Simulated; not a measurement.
# BSb, a composed functional: a self-consistent calculation at fixed positions

Program: an electronic-structure code (development build), plane waves with its own PAW datasets. The cell is a known structure type with other elements put in, at an estimated volume. It was generated, and needn't be a real material.

## Input

Lengths are in Å, energies in eV and positions fractional. Keys for the starting density, mixing and convergence are left out.

```yaml
crystal:
  lattice:
    - [0.0, 2.869165, 2.869165]
    - [2.869165, 0.0, 2.869165]
    - [2.869165, 2.869165, 0.0]
  atoms:
    - { symbol: B, position: [0.75, 0.75, 0.75] }
    - { symbol: Sb, position: [0.0, 0.0, 0.0] }
kpoints:
  mp_grid: { grid: [3, 3, 3], shift: [0, 0, 0] }
magnetization:
  spin_polarized: false
scf:
  occupations: { method: fermi_dirac }
hamiltonian:
  pseudopotentials: { kind: paw }
  xc:
    exchange: pbe
    correlation: pbe
    exx: [{ coeff: 0.389, omega: 0.414 }, { coeff: 0.084 }]
basis:
  ecutwfc: 420
```

## Result

The hybrid ran on the mesh above. Its free energy and density were then corrected to a 5×5×5 mesh, by adding the change that a PBE run showed between the two meshes.

- Free energy: -6645.4150 eV per cell, -3322.7075 eV per atom (its zero depends on the PAW datasets)
- Valence electrons: 18
- k-points at the start of the run: 4
- Spin: not polarised

Electrons near each atom are the smooth valence density's integral over a sphere (radii in Å: B 1.15, Sb 1.40). The spheres may overlap, only waves up to 11 Å⁻¹ are summed, and the values aren't ionic charges.

| Atom | Electrons |
|---|---|
| B 1 | 2.38 |
| Sb 2 | 13.04 |

Long-wave Fourier components of the smooth valence density, as the integral over the cell of the density times exp(-iG·r), in electrons:

| h k l | d, Å | Re | Im |
|---|---|---|---|
| 1 1 1 | 3.313 | 9.54 | -1.58 |
| 0 1 0 | 3.313 | 9.54 | 1.58 |
| 1 0 0 | 3.313 | 9.54 | 1.58 |
| 0 0 1 | 3.313 | 9.54 | 1.58 |
| 0 1 1 | 2.869 | 7.34 | 0.00 |
| 1 0 1 | 2.869 | 7.34 | 0.00 |
| 1 1 0 | 2.869 | 7.34 | 0.00 |
| 0 1 -1 | 2.029 | 6.34 | 0.00 |
| 1 0 -1 | 2.029 | 6.34 | 0.00 |
| 1 1 2 | 2.029 | 6.34 | 0.00 |
| 1 2 1 | 2.029 | 6.34 | 0.00 |
| 1 -1 0 | 2.029 | 6.34 | 0.00 |
| 2 1 1 | 2.029 | 6.34 | 0.00 |
| 0 2 1 | 1.730 | 4.83 | -0.07 |

This state isn't known to be the ground state.
